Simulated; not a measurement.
# Si2Ir2Nd, PBE: a self-consistent calculation at fixed positions

Program: an electronic-structure code (development build), plane waves with its own PAW datasets. The cell matches entry 1539467 of the Crystallography Open Database, at 0.980 times its volume per atom.

## Input

Lengths are in Å, energies in eV and positions fractional. Keys for the starting density, mixing and convergence are left out.

```yaml
crystal:
  lattice:
    - [0.0, 4.051082, 0.0]
    - [4.051082, 0.0, 0.0]
    - [2.025541, 2.025541, -5.015176]
  atoms:
    - { symbol: Si, position: [0.375, 0.375, 0.25] }
    - { symbol: Si, position: [0.625, 0.625, 0.75] }
    - { symbol: Ir, position: [0.75, 0.25, 0.5] }
    - { symbol: Ir, position: [0.25, 0.75, 0.5] }
    - { symbol: Nd, position: [0.0, 0.0, 0.0] }
kpoints:
  mp_grid: { grid: [5, 5, 4], shift: [0.0, 0.0, 0.5] }
magnetization:
  spin_polarized: false
scf:
  occupations: { method: fermi_dirac }
  lower_state_search: "off"
hamiltonian:
  pseudopotentials: { kind: paw }
  xc: pbe
basis:
  ecutwfc: 420
```

## Result

- Free energy: -32476.9006 eV per cell, -6495.3801 eV per atom (its zero depends on the PAW datasets)
- Energy extrapolated to zero smearing: -32476.6223 eV per cell
- Valence electrons: 56
- k-points at the start of the run: 30
- Spin: not polarised

Electrons near each atom are the smooth valence density's integral over a sphere (radii in Å: Si 1.40, Ir 1.40, Nd 1.40). The spheres may overlap, only waves up to 11 Å⁻¹ are summed, and the values aren't ionic charges.

| Atom | Electrons |
|---|---|
| Si 1 | 4.12 |
| Si 2 | 4.12 |
| Ir 3 | 16.34 |
| Ir 4 | 16.34 |
| Nd 5 | 11.60 |

Long-wave Fourier components of the smooth valence density, as its integral over the cell times exp(-iG·r), in electrons:

| h k l | d, Å | Re | Im |
|---|---|---|---|
| 0 0 1 | 5.015 | -17.4 | 0.00 |
| 0 1 0 | 3.756 | 5.84 | 0.00 |
| 0 1 1 | 3.756 | 5.84 | 0.00 |
| 1 0 0 | 3.756 | 5.84 | 0.00 |
| 1 0 1 | 3.756 | 5.84 | 0.00 |
| 1 1 1 | 2.865 | -11.1 | 0.00 |
| 1 -1 0 | 2.865 | -11.1 | 0.00 |
| 0 1 2 | 2.579 | 6.15 | 0.00 |
| 0 1 -1 | 2.579 | 6.15 | 0.00 |
| 1 0 2 | 2.579 | 6.15 | 0.00 |
| 1 0 -1 | 2.579 | 6.15 | 0.00 |
| 0 0 2 | 2.508 | 19.9 | 0.00 |
| 1 1 0 | 2.487 | 20.9 | 0.00 |
| 1 1 2 | 2.487 | 20.9 | 0.00 |

This state isn't known to be the ground state.
